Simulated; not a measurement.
# SrSnAg2S4, PBEsol with spin-orbit coupling: a self-consistent calculation at fixed positions

Program: an electronic-structure code (development build), plane waves with its own PAW datasets. The cell is a known structure type with other elements put in, then strained and with its atoms displaced. It was generated, and needn't be a real material.

## Input

Lengths are in Å, energies in eV and positions fractional. Keys for the starting density, mixing and convergence are left out.

```yaml
crystal:
  lattice:
    - [-3.511722, 4.00877, 3.389818]
    - [3.509024, -4.005426, 3.383053]
    - [3.519457, 4.012218, -3.385858]
  atoms:
    - { symbol: Sr, position: [0.99749, 0.01084, 0.017042] }
    - { symbol: Sn, position: [0.535376, 0.045412, 0.54316] }
    - { symbol: Ag, position: [0.208999, 0.503538, 0.715939] }
    - { symbol: Ag, position: [0.814672, 0.503846, 0.343885] }
    - { symbol: S, position: [0.534878, 0.371611, 0.565482] }
    - { symbol: S, position: [0.893835, 0.984242, 0.452441] }
    - { symbol: S, position: [0.444966, 0.96648, 0.816049] }
    - { symbol: S, position: [0.11406, 0.601283, 0.119689] }
kpoints:
  mp_grid: { grid: [4, 4, 4], shift: [0.5, 0.0, 0.0] }
magnetization:
  noncollinear: true
  spin_orbit: true
scf:
  occupations: { method: fermi_dirac, width: 0.0195 }
hamiltonian:
  pseudopotentials: { kind: paw_fr }
  xc: pbesol
basis:
  ecutwfc: 420
```

## Result

- Free energy: -28036.2911 eV per cell, -3504.5364 eV per atom (its zero depends on the PAW datasets)
- Energy extrapolated to zero smearing: -28036.2911 eV per cell
- Valence electrons: 86
- k-points at the start of the run: 32
- Spin: spinor wavefunctions, with every site's spin moment under 0.01 μB

Electrons near each atom are the smooth valence density's integral over a sphere (radii in Å: Sr 1.40, Sn 1.40, Ag 1.40, S 1.32). The spheres may overlap, only waves up to 11 Å⁻¹ are summed, and the values aren't ionic charges.

| Atom | Electrons |
|---|---|
| Sr 1 | 7.93 |
| Sn 2 | 12.95 |
| Ag 3 | 18.09 |
| Ag 4 | 17.99 |
| S 5 | 5.72 |
| S 6 | 5.27 |
| S 7 | 5.63 |
| S 8 | 5.25 |

Long-wave Fourier components of the smooth valence density, as its integral over the cell times exp(-iG·r), in electrons:

| h k l | d, Å | Re | Im |
|---|---|---|---|
| 0 0 1 | 5.291 | -19.7 | 6.15 |
| 1 -1 0 | 5.281 | -17.7 | -1.25 |
| 1 0 0 | 5.177 | 5.22 | 1.06 |
| 0 1 -1 | 5.172 | 3.69 | 3.50 |
| 1 0 -1 | 4.879 | -12.4 | 0.41 |
| 0 1 0 | 4.875 | -12.6 | -1.97 |
| 1 -1 1 | 4.011 | -12.3 | 3.10 |
| 1 -1 -1 | 3.514 | 31.2 | 9.64 |
| 1 1 -1 | 3.386 | 31.2 | 0.23 |
| 1 0 1 | 3.100 | 31.4 | -18.8 |
| 0 1 -2 | 3.099 | 28.8 | 0.37 |
| 2 -1 0 | 3.097 | 33.7 | 5.18 |
| 1 -2 1 | 3.094 | 29.3 | -10.4 |
| 1 0 -2 | 2.909 | 10.7 | 4.77 |

This state isn't known to be the ground state.
